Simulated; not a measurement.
# I4GaAu, PBE: a self-consistent calculation at fixed positions

Program: an electronic-structure code (development build), plane waves with its own PAW datasets. The cell is a known structure type with other elements put in, then strained and with its atoms displaced. It was generated, and needn't be a real material.

## Input

Lengths are in Å, energies in eV and positions fractional. Keys for the starting density, mixing and convergence are left out.

```yaml
crystal:
  lattice:
    - [-0.121757, 6.262874, -0.004702]
    - [6.516945, -0.121757, -0.054054]
    - [3.248345, 3.074973, -5.774448]
  atoms:
    - { symbol: I, position: [0.631861, 0.641199, 0.237429] }
    - { symbol: I, position: [0.385778, 0.919082, 0.738448] }
    - { symbol: I, position: [0.126713, 0.095886, 0.269381] }
    - { symbol: I, position: [0.842081, 0.355107, 0.786289] }
    - { symbol: Ga, position: [0.742729, 0.221321, 0.492842] }
    - { symbol: Au, position: [0.480856, 0.497194, 0.033332] }
kpoints:
  mp_grid: { grid: [4, 3, 3], shift: [0.5, 0.5, 0.0] }
magnetization:
  spin_polarized: false
scf:
  occupations: { method: fermi_dirac }
  lower_state_search: "off"
hamiltonian:
  pseudopotentials: { kind: paw }
  xc: pbe
basis:
  ecutwfc: 420
```

## Result

- Free energy: -46984.9344 eV per cell, -7830.8224 eV per atom (its zero depends on the PAW datasets)
- Energy extrapolated to zero smearing: -46984.9336 eV per cell
- Valence electrons: 100
- k-points at the start of the run: 18
- Spin: not polarised

Electrons near each atom are the smooth valence density's integral over a sphere (radii in Å: I 1.40, Ga 1.40, Au 1.40). The spheres may overlap, only waves up to 11 Å⁻¹ are summed, and the values aren't ionic charges.

| Atom | Electrons |
|---|---|
| I 1 | 15.10 |
| I 2 | 15.17 |
| I 3 | 15.09 |
| I 4 | 15.06 |
| Ga 5 | 11.99 |
| Au 6 | 17.93 |

Long-wave Fourier components of the smooth valence density, as its integral over the cell times exp(-iG·r), in electrons:

| h k l | d, Å | Re | Im |
|---|---|---|---|
| 0 0 1 | 5.744 | 6.28 | -4.12 |
| 0 1 1 | 5.708 | -16.5 | 14.2 |
| 0 1 0 | 5.624 | -7.89 | -12.8 |
| 1 0 1 | 5.501 | -16.5 | -7.66 |
| 1 0 0 | 5.492 | -19.2 | 12.2 |
| 1 -1 0 | 4.601 | 4.69 | -2.60 |
| 1 1 1 | 4.429 | 4.35 | -5.90 |
| 1 -1 -1 | 3.610 | 18.5 | 48.2 |
| 1 -1 1 | 3.573 | 22.7 | -47.2 |
| 1 1 2 | 3.530 | 26.4 | 44.7 |
| 1 1 0 | 3.486 | 22.6 | -39.7 |
| 0 1 2 | 3.326 | -6.99 | -4.98 |
| 0 1 -1 | 3.277 | -22.7 | 4.48 |
| 1 0 2 | 3.270 | -12.5 | 18.2 |

This state isn't known to be the ground state.
